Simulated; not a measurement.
# Ge3Lu, r2SCAN: a self-consistent calculation at fixed positions

Program: an electronic-structure code (development build), plane waves with its own PAW datasets. The cell is a known structure type with other elements put in, at an estimated volume. It was generated, and needn't be a real material.

## Input

Lengths are in Å, energies in eV and positions fractional. Keys for the starting density, mixing and convergence are left out.

```yaml
crystal:
  lattice:
    - [3.956818, 0.0, 0.0]
    - [0.0, 3.956818, 0.0]
    - [0.0, 0.0, 3.956818]
  atoms:
    - { symbol: Ge, position: [0.0, 0.5, 0.5] }
    - { symbol: Ge, position: [0.5, 0.0, 0.5] }
    - { symbol: Ge, position: [0.5, 0.5, 0.0] }
    - { symbol: Lu, position: [0.0, 0.0, 0.0] }
kpoints:
  mp_grid: { grid: [5, 5, 5], shift: [0.0, 0.0, 0.0] }
magnetization:
  spin_polarized: false
scf:
  occupations: { method: fermi_dirac, width: 0.0195 }
  lower_state_search: "off"
hamiltonian:
  pseudopotentials: { kind: paw }
  xc: r2scan
basis:
  ecutwfc: 500
```

## Result

- Free energy: -27652.4246 eV per cell, -6913.1061 eV per atom (its zero depends on the PAW datasets)
- Energy extrapolated to zero smearing: -27652.4223 eV per cell
- Valence electrons: 67
- k-points at the start of the run: 10
- Spin: not polarised

Electrons near each atom are the smooth valence density's integral over a sphere (radii in Å: Ge 1.40, Lu 1.40). The spheres may overlap, only waves up to 11 Å⁻¹ are summed, and the values aren't ionic charges.

| Atom | Electrons |
|---|---|
| Ge 1 | 13.17 |
| Ge 2 | 13.17 |
| Ge 3 | 13.17 |
| Lu 4 | 23.26 |

Long-wave Fourier components of the smooth valence density, as the integral over the cell of the density times exp(-iG·r), in electrons:

| h k l | d, Å | Re | Im |
|---|---|---|---|
| 0 0 1 | 3.957 | 8.71 | 0.00 |
| 0 1 0 | 3.957 | 8.71 | 0.00 |
| 1 0 0 | 3.957 | 8.71 | 0.00 |
| 0 1 1 | 2.798 | 7.12 | 0.00 |
| 0 1 -1 | 2.798 | 7.12 | 0.00 |
| 1 0 1 | 2.798 | 7.12 | 0.00 |
| 1 0 -1 | 2.798 | 7.12 | 0.00 |
| 1 1 0 | 2.798 | 7.12 | 0.00 |
| 1 -1 0 | 2.798 | 7.12 | 0.00 |
| 1 1 1 | 2.284 | 38.4 | 0.00 |
| 1 1 -1 | 2.284 | 38.4 | 0.00 |
| 1 -1 1 | 2.284 | 38.4 | 0.00 |
| 1 -1 -1 | 2.284 | 38.4 | 0.00 |
| 0 0 2 | 1.978 | 34.0 | 0.00 |

This state isn't known to be the ground state.
